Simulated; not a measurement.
# Ta2O12Ag2Ti2Co2, PBE: a self-consistent calculation at fixed positions

Program: an electronic-structure code (development build), plane waves with its own PAW datasets. The cell is a stack of two films. It was generated, and needn't be a real material.

## Input

Lengths are in Å, energies in eV and positions fractional. Keys for the starting density, mixing and convergence are left out.

```yaml
crystal:
  lattice:
    - [5.217127, -0.060872, 0.055761]
    - [-2.637835, 4.576725, 0.076555]
    - [0.105468, 0.228232, 10.542619]
  atoms:
    - { symbol: Ta, position: [0.803407, 0.97173, 0.449304] }
    - { symbol: Ta, position: [0.139782, 0.644184, 0.202729] }
    - { symbol: O, position: [0.479853, 0.862849, 0.324748] }
    - { symbol: O, position: [0.32733, 0.4622, 0.098606] }
    - { symbol: O, position: [0.293007, 0.945856, 0.048426] }
    - { symbol: O, position: [0.959288, 0.830503, 0.297163] }
    - { symbol: O, position: [0.804822, 0.418578, 0.074287] }
    - { symbol: O, position: [0.977327, 0.347264, 0.350805] }
    - { symbol: Ag, position: [0.47116, 0.306495, 0.322928] }
    - { symbol: Ag, position: [0.803261, 0.970836, 0.070172] }
    - { symbol: O, position: [0.468224, 0.403496, 0.791475] }
    - { symbol: O, position: [0.124148, 0.660454, 0.79106] }
    - { symbol: O, position: [0.883809, 0.081296, 0.796041] }
    - { symbol: O, position: [0.51085, 0.699608, 0.589303] }
    - { symbol: O, position: [0.851913, 0.414587, 0.595268] }
    - { symbol: O, position: [0.106742, 0.03139, 0.595726] }
    - { symbol: Ti, position: [0.152642, 0.385939, 0.664128] }
    - { symbol: Ti, position: [0.829727, 0.719136, 0.718068] }
    - { symbol: Co, position: [0.155381, 0.37269, 0.924698] }
    - { symbol: Co, position: [0.487512, 0.04703, 0.871398] }
kpoints:
  mp_grid: { grid: [4, 4, 2], shift: [0.0, 0.0, 0.0] }
magnetization:
  spin_polarized: false
scf:
  occupations: { method: fermi_dirac }
  lower_state_search: "off"
hamiltonian:
  pseudopotentials: { kind: paw }
  xc: pbe
basis:
  ecutwfc: 420
```

## Result

- Free energy: -57108.5465 eV per cell, -2855.4273 eV per atom (its zero depends on the PAW datasets)
- Energy extrapolated to zero smearing: -57108.2491 eV per cell
- Valence electrons: 194
- k-points at the start of the run: 20
- Spin: not polarised

Electrons near each atom are the smooth valence density's integral over a sphere (radii in Å: Ta 1.40, O 0.95, Ag 1.40, Ti 1.40, Co 1.39). The spheres may overlap, only waves up to 11 Å⁻¹ are summed, and the values aren't ionic charges.

| Atom | Electrons |
|---|---|
| Ta 1 | 11.32 |
| Ta 2 | 11.60 |
| O 3 | 5.71 |
| O 4 | 5.59 |
| O 5 | 5.55 |
| O 6 | 5.71 |
| O 7 | 5.48 |
| O 8 | 5.73 |
| Ag 9 | 17.83 |
| Ag 10 | 17.90 |
| O 11 | 5.70 |
| O 12 | 5.69 |
| O 13 | 5.71 |
| O 14 | 5.76 |
| O 15 | 5.65 |
| O 16 | 5.74 |
| Ti 17 | 12.19 |
| Ti 18 | 11.82 |
| Co 19 | 16.58 |
| Co 20 | 16.29 |

Long-wave Fourier components of the smooth valence density, as its integral over the cell times exp(-iG·r), in electrons:

| h k l | d, Å | Re | Im |
|---|---|---|---|
| 0 0 1 | 10.533 | 16.4 | 4.04 |
| 0 0 2 | 5.266 | -12.8 | 8.70 |
| 1 -1 0 | 4.560 | 4.14 | 21.9 |
| 0 1 0 | 4.542 | 2.89 | -12.4 |
| 1 0 0 | 4.487 | 9.40 | -2.55 |
| 0 1 1 | 4.241 | 10.1 | -8.91 |
| 1 -1 -1 | 4.191 | -5.14 | 7.56 |
| 1 0 1 | 4.190 | 3.58 | -3.19 |
| 1 -1 1 | 4.179 | -21.4 | 11.1 |
| 0 1 -1 | 4.104 | 3.86 | -1.43 |
| 1 0 -1 | 4.069 | -5.31 | -17.6 |
| 0 1 2 | 3.519 | 40.9 | 2.27 |
| 0 0 3 | 3.511 | 19.5 | -3.18 |
| 1 0 2 | 3.486 | 13.0 | -15.4 |

This state isn't known to be the ground state.
